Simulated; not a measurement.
# B2La5N6, r2SCAN: a self-consistent calculation at fixed positions

Program: an electronic-structure code (development build), plane waves with its own PAW datasets. The cell is strained, with displaced atoms. It was generated, and needn't be a real material.

## Input

Lengths are in Å, energies in eV and positions fractional. Keys for the starting density, mixing and convergence are left out.

```yaml
crystal:
  lattice:
    - [0.06894, 3.72659, -0.008371]
    - [6.400095, -1.745492, -0.058384]
    - [2.653418, 0.06684, -8.764632]
  atoms:
    - { symbol: B, position: [0.97639, 0.877791, 0.579975] }
    - { symbol: B, position: [0.031277, 0.075017, 0.431107] }
    - { symbol: La, position: [0.416073, 0.738107, 0.37986] }
    - { symbol: La, position: [0.606931, 0.22242, 0.628426] }
    - { symbol: La, position: [0.2797, 0.617734, 0.805645] }
    - { symbol: La, position: [0.702413, 0.391966, 0.188582] }
    - { symbol: "N", position: [0.988663, 0.044525, 0.260793] }
    - { symbol: "N", position: [0.913034, 0.939914, 0.741256] }
    - { symbol: "N", position: [0.404463, 0.692281, 0.081348] }
    - { symbol: "N", position: [0.648101, 0.295211, 0.903556] }
    - { symbol: La, position: [0.979136, 0.985059, 0.022] }
    - { symbol: "N", position: [0.198275, 0.322849, 0.416811] }
    - { symbol: "N", position: [0.841676, 0.662719, 0.577599] }
kpoints:
  mp_grid: { grid: [5, 3, 2], shift: [0.5, 0.5, 0.0] }
magnetization:
  spin_polarized: false
scf:
  occupations: { method: fermi_dirac }
  lower_state_search: "off"
hamiltonian:
  pseudopotentials: { kind: paw }
  xc: r2scan
basis:
  ecutwfc: 500
```

## Result

- Free energy: -33962.9830 eV per cell, -2612.5372 eV per atom (its zero depends on the PAW datasets)
- Energy extrapolated to zero smearing: -33962.9631 eV per cell
- Valence electrons: 91
- k-points at the start of the run: 16
- Spin: not polarised

Electrons near each atom are the smooth valence density's integral over a sphere (radii in Å: B 1.15, La 1.40, N 1.02). The spheres may overlap, only waves up to 11 Å⁻¹ are summed, and the values aren't ionic charges.

| Atom | Electrons |
|---|---|
| B 1 | 4.08 |
| B 2 | 3.63 |
| La 3 | 8.28 |
| La 4 | 8.26 |
| La 5 | 8.19 |
| La 6 | 8.20 |
| N 7 | 4.93 |
| N 8 | 4.89 |
| N 9 | 4.76 |
| N 10 | 4.68 |
| La 11 | 8.30 |
| N 12 | 4.95 |
| N 13 | 5.13 |

Long-wave Fourier components of the smooth valence density, as the integral over the cell of the density times exp(-iG·r), in electrons:

| h k l | d, Å | Re | Im |
|---|---|---|---|
| 0 0 1 | 8.738 | -2.84 | -0.38 |
| 0 1 0 | 6.138 | 1.91 | 1.93 |
| 0 1 1 | 5.924 | -1.46 | 0.38 |
| 0 1 -1 | 4.438 | 2.12 | -0.15 |
| 0 0 2 | 4.369 | -0.82 | -1.66 |
| 0 1 2 | 4.202 | 1.61 | -0.88 |
| 1 0 0 | 3.598 | 2.46 | 4.03 |
| 1 -1 0 | 3.531 | 6.25 | 2.45 |
| 1 0 1 | 3.440 | -4.44 | 1.54 |
| 1 -1 -1 | 3.372 | -7.49 | 4.62 |
| 1 0 -1 | 3.225 | 1.87 | 1.14 |
| 0 2 1 | 3.211 | 12.2 | 0.09 |
| 1 -1 1 | 3.184 | 2.91 | -2.83 |
| 0 1 -2 | 3.143 | -0.26 | 2.50 |

This state isn't known to be the ground state.
